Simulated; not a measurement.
# Re2Ce2Se6, PBE: a self-consistent calculation at fixed positions

Program: an electronic-structure code (development build), plane waves with its own PAW datasets. The cell is a known structure type with other elements put in, at an estimated volume. It was generated, and needn't be a real material.

## Input

Lengths are in Å, energies in eV and positions fractional. Keys for the starting density, mixing and convergence are left out.

```yaml
crystal:
  lattice:
    - [3.966506, 0.0, 0.0]
    - [1.983253, -6.440126, 0.0]
    - [0.0, 0.0, -9.745219]
  atoms:
    - { symbol: Re, position: [0.0, 0.0, 0.0] }
    - { symbol: Re, position: [0.0, 0.0, 0.5] }
    - { symbol: Ce, position: [0.74821, 0.50358, 0.75] }
    - { symbol: Ce, position: [0.25179, 0.49642, 0.25] }
    - { symbol: Se, position: [0.08601, 0.82798, 0.75] }
    - { symbol: Se, position: [0.91399, 0.17202, 0.25] }
    - { symbol: Se, position: [0.35619, 0.28762, 0.93755] }
    - { symbol: Se, position: [0.64381, 0.71238, 0.43755] }
    - { symbol: Se, position: [0.64381, 0.71238, 0.06245] }
    - { symbol: Se, position: [0.35619, 0.28762, 0.56245] }
kpoints:
  mp_grid: { grid: [5, 3, 2], shift: [0.0, 0.5, 0.0] }
magnetization:
  spin_polarized: false
scf:
  occupations: { method: fermi_dirac, width: 0.0513 }
  lower_state_search: "off"
hamiltonian:
  pseudopotentials: { kind: paw }
  xc: pbe
basis:
  ecutwfc: 420
```

## Result

- Free energy: -67707.1998 eV per cell, -6770.7200 eV per atom (its zero depends on the PAW datasets)
- Energy extrapolated to zero smearing: -67707.1011 eV per cell
- Valence electrons: 150
- k-points at the start of the run: 16
- Spin: not polarised

Electrons near each atom are the smooth valence density's integral over a sphere (radii in Å: Re 1.40, Ce 1.40, Se 1.40). The spheres may overlap, only waves up to 11 Å⁻¹ are summed, and the values aren't ionic charges.

| Atom | Electrons |
|---|---|
| Re 1 | 13.19 |
| Re 2 | 13.19 |
| Ce 3 | 9.27 |
| Ce 4 | 9.27 |
| Se 5 | 15.10 |
| Se 6 | 15.10 |
| Se 7 | 15.01 |
| Se 8 | 15.01 |
| Se 9 | 15.01 |
| Se 10 | 15.01 |

Long-wave Fourier components of the smooth valence density, as its integral over the cell times exp(-iG·r), in electrons:

| h k l | d, Å | Re | Im |
|---|---|---|---|
| 0 1 0 | 6.440 | 7.26 | 0.00 |
| 0 1 1 | 5.373 | -4.31 | 0.00 |
| 0 1 -1 | 5.373 | 4.31 | 0.00 |
| 0 0 2 | 4.873 | 18.6 | 0.00 |
| 0 1 2 | 3.886 | 13.2 | 0.00 |
| 0 1 -2 | 3.886 | 13.2 | 0.00 |
| 1 0 0 | 3.791 | 10.5 | 0.00 |
| 1 1 0 | 3.791 | 10.5 | 0.00 |
| 1 0 1 | 3.533 | 15.2 | 0.00 |
| 1 0 -1 | 3.533 | -15.2 | 0.00 |
| 1 1 1 | 3.533 | -15.2 | 0.00 |
| 1 1 -1 | 3.533 | 15.2 | 0.00 |
| 0 2 0 | 3.220 | -25.4 | 0.00 |
| 0 2 1 | 3.058 | -25.5 | 0.00 |

This state isn't known to be the ground state.
